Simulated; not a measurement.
# Ge2Lu2Au2, PBE: a self-consistent calculation at fixed positions

Program: an electronic-structure code (development build), plane waves with its own PAW datasets. The cell is strained, with displaced atoms. It was generated, and needn't be a real material.

## Input

Lengths are in Å, energies in eV and positions fractional. Keys for the starting density, mixing and convergence are left out.

```yaml
crystal:
  lattice:
    - [4.543929, -0.004596, -0.046841]
    - [-2.275945, 3.791815, 0.12132]
    - [-0.07612, 0.183708, 7.135159]
  atoms:
    - { symbol: Ge, position: [0.366694, 0.556254, 0.268448] }
    - { symbol: Ge, position: [0.591252, 0.364712, 0.781699] }
    - { symbol: Lu, position: [0.011639, 0.990119, 0.010735] }
    - { symbol: Lu, position: [0.987231, 0.984435, 0.511137] }
    - { symbol: Au, position: [0.312471, 0.736723, 0.691966] }
    - { symbol: Au, position: [0.674247, 0.320247, 0.150593] }
kpoints:
  mp_grid: { grid: [5, 5, 3], shift: [0.0, 0.5, 0.0] }
magnetization:
  spin_polarized: false
scf:
  occupations: { method: fermi_dirac }
  lower_state_search: "off"
hamiltonian:
  pseudopotentials: { kind: paw }
  xc: pbe
basis:
  ecutwfc: 420
```

## Result

- Free energy: -64356.0486 eV per cell, -10726.0081 eV per atom (its zero depends on the PAW datasets)
- Energy extrapolated to zero smearing: -64356.0320 eV per cell
- Valence electrons: 116
- k-points at the start of the run: 38
- Spin: not polarised

Electrons near each atom are the smooth valence density's integral over a sphere (radii in Å: Ge 1.40, Lu 1.40, Au 1.40). The spheres may overlap, only waves up to 11 Å⁻¹ are summed, and the values aren't ionic charges.

| Atom | Electrons |
|---|---|
| Ge 1 | 13.16 |
| Ge 2 | 13.15 |
| Lu 3 | 23.01 |
| Lu 4 | 22.98 |
| Au 5 | 18.07 |
| Au 6 | 18.14 |

Long-wave Fourier components of the smooth valence density, as the integral over the cell of the density times exp(-iG·r), in electrons:

| h k l | d, Å | Re | Im |
|---|---|---|---|
| 0 0 1 | 7.127 | 5.02 | 2.00 |
| 1 -1 0 | 3.898 | 23.5 | -8.39 |
| 1 0 0 | 3.893 | 10.4 | -2.63 |
| 0 1 0 | 3.786 | 14.0 | -0.02 |
| 0 0 2 | 3.563 | 2.99 | -20.2 |
| 1 -1 -1 | 3.486 | -6.47 | -6.92 |
| 1 0 1 | 3.429 | 4.63 | 8.87 |
| 0 1 1 | 3.417 | -13.5 | -7.59 |
| 1 0 -1 | 3.405 | -9.73 | 11.6 |
| 1 -1 1 | 3.357 | 4.93 | -19.9 |
| 0 1 -1 | 3.274 | 7.13 | -20.0 |
| 1 -1 -2 | 2.690 | 39.6 | -12.5 |
| 0 1 2 | 2.664 | 47.5 | -2.92 |
| 1 0 2 | 2.640 | 50.4 | 4.72 |

This state isn't known to be the ground state.
